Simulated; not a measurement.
# Lu2Sr2Cu2Se6, r2SCAN: a self-consistent calculation at fixed positions

Program: an electronic-structure code (development build), plane waves with its own PAW datasets. The cell is a known structure type with other elements put in, at an estimated volume. It was generated, and needn't be a real material.

## Input

Lengths are in Å, energies in eV and positions fractional. Keys for the starting density, mixing and convergence are left out.

```yaml
crystal:
  lattice:
    - [4.112884, 0.0, 0.0]
    - [2.056442, -6.809377, 0.0]
    - [0.0, 0.0, -10.537751]
  atoms:
    - { symbol: Lu, position: [0.0, 0.0, 0.0] }
    - { symbol: Lu, position: [0.0, 0.0, 0.5] }
    - { symbol: Sr, position: [0.74784, 0.50432, 0.75] }
    - { symbol: Sr, position: [0.25216, 0.49568, 0.25] }
    - { symbol: Cu, position: [0.47066, 0.05868, 0.75] }
    - { symbol: Cu, position: [0.52934, 0.94132, 0.25] }
    - { symbol: Se, position: [0.36458, 0.27084, 0.9363] }
    - { symbol: Se, position: [0.63542, 0.72916, 0.4363] }
    - { symbol: Se, position: [0.63542, 0.72916, 0.0637] }
    - { symbol: Se, position: [0.36458, 0.27084, 0.5637] }
    - { symbol: Se, position: [0.0758, 0.8484, 0.75] }
    - { symbol: Se, position: [0.9242, 0.1516, 0.25] }
kpoints:
  mp_grid: { grid: [5, 3, 2], shift: [0.5, 0.5, 0.5] }
magnetization:
  spin_polarized: false
scf:
  occupations: { method: fermi_dirac, width: 0.0904 }
  lower_state_search: "off"
hamiltonian:
  pseudopotentials: { kind: paw }
  xc: r2scan
basis:
  ecutwfc: 500
```

## Result

- Free energy: -82749.8914 eV per cell, -6895.8243 eV per atom (its zero depends on the PAW datasets)
- Energy extrapolated to zero smearing: -82749.8914 eV per cell
- Valence electrons: 204
- k-points at the start of the run: 8
- Spin: not polarised

Electrons near each atom are the smooth valence density's integral over a sphere (radii in Å: Lu 1.40, Sr 1.40, Cu 1.40, Se 1.40). The spheres may overlap, only waves up to 11 Å⁻¹ are summed, and the values aren't ionic charges.

| Atom | Electrons |
|---|---|
| Lu 1 | 22.76 |
| Lu 2 | 22.76 |
| Sr 3 | 7.99 |
| Sr 4 | 7.99 |
| Cu 5 | 18.63 |
| Cu 6 | 18.63 |
| Se 7 | 15.17 |
| Se 8 | 15.17 |
| Se 9 | 15.17 |
| Se 10 | 15.17 |
| Se 11 | 15.24 |
| Se 12 | 15.24 |

Long-wave Fourier components of the smooth valence density, as its integral over the cell times exp(-iG·r), in electrons:

| h k l | d, Å | Re | Im |
|---|---|---|---|
| 0 1 0 | 6.809 | 71.9 | 0.00 |
| 0 1 1 | 5.719 | 11.0 | 0.00 |
| 0 1 -1 | 5.719 | -11.0 | 0.00 |
| 0 0 2 | 5.269 | 5.05 | 0.00 |
| 0 1 2 | 4.167 | 2.08 | 0.00 |
| 0 1 -2 | 4.167 | 2.08 | 0.00 |
| 1 0 0 | 3.937 | -3.79 | 0.00 |
| 1 1 0 | 3.937 | -3.79 | 0.00 |
| 1 0 1 | 3.688 | 20.3 | 0.00 |
| 1 0 -1 | 3.688 | -20.3 | 0.00 |
| 1 1 1 | 3.688 | -20.3 | 0.00 |
| 1 1 -1 | 3.688 | 20.3 | 0.00 |
| 0 2 0 | 3.405 | 16.4 | 0.00 |
| 0 2 1 | 3.240 | -5.53 | 0.00 |

This state isn't known to be the ground state.
